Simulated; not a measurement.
# AgSbLi2, a composed functional: a self-consistent calculation at fixed positions

Program: an electronic-structure code (development build), plane waves with its own PAW datasets. The cell is a known structure type with other elements put in, at an estimated volume, with no exact symmetry. It was generated, and needn't be a real material.

## Input

Lengths are in Å, energies in eV and positions fractional. Keys for the starting density, mixing and convergence are left out.

```yaml
crystal:
  lattice:
    - [0.0578108, 3.23234803, 3.23286989]
    - [3.3206298, 0.00587533, 3.28480536]
    - [3.27520561, 3.23885931, 0.05129952]
  atoms:
    - { symbol: Ag, position: [0.785653, 0.74822, 0.745279] }
    - { symbol: Sb, position: [0.002036, 0.955015, 0.020755] }
    - { symbol: Li, position: [0.236993, 0.27646, 0.221937] }
    - { symbol: Li, position: [0.543038, 0.41575, 0.539862] }
kpoints:
  mp_grid: { grid: [5, 5, 5], shift: [0.5, 0.5, 0.0] }
magnetization:
  spin_polarized: false
scf:
  occupations: { method: cold, width: 0.0208 }
  lower_state_search: "off"
hamiltonian:
  pseudopotentials: { kind: paw }
  xc: { exchange: { rpw86: 0.79, rpbe: 0.21 }, correlation: pbe }
basis:
  ecutwfc: 420
```

## Result

- Free energy: -14567.9643 eV per cell, -3641.9911 eV per atom (its zero depends on the PAW datasets)
- Energy extrapolated to zero smearing: -14567.9643 eV per cell
- Valence electrons: 40
- k-points at the start of the run: 63
- Spin: not polarised

Electrons near each atom are the smooth valence density's integral over a sphere (radii in Å: Ag 1.40, Sb 1.40, Li 1.40). The spheres may overlap, only waves up to 11 Å⁻¹ are summed, and the values aren't ionic charges.

| Atom | Electrons |
|---|---|
| Ag 1 | 18.21 |
| Sb 2 | 13.29 |
| Li 3 | 2.80 |
| Li 4 | 2.70 |

Long-wave Fourier components of the smooth valence density, as the integral over the cell of the density times exp(-iG·r), in electrons:

| h k l | d, Å | Re | Im |
|---|---|---|---|
| 1 1 1 | 3.791 | 5.57 | -10.8 |
| 0 1 0 | 3.781 | 7.85 | 14.4 |
| 0 0 1 | 3.712 | 8.30 | 11.5 |
| 1 0 0 | 3.702 | 11.8 | 12.4 |
| 0 1 1 | 3.268 | -4.03 | 1.43 |
| 1 0 1 | 3.233 | -3.89 | -0.25 |
| 1 1 0 | 3.232 | -3.95 | 6.02 |
| 1 2 1 | 2.335 | 19.2 | 1.79 |
| 1 1 2 | 2.303 | 19.7 | -1.42 |
| 1 -1 0 | 2.294 | 18.7 | -5.02 |
| 0 1 -1 | 2.286 | 18.6 | 3.10 |
| 2 1 1 | 2.285 | 18.8 | -3.20 |
| 1 0 -1 | 2.262 | 19.2 | -1.85 |
| 1 2 2 | 1.986 | 5.42 | 7.92 |

This state isn't known to be the ground state.
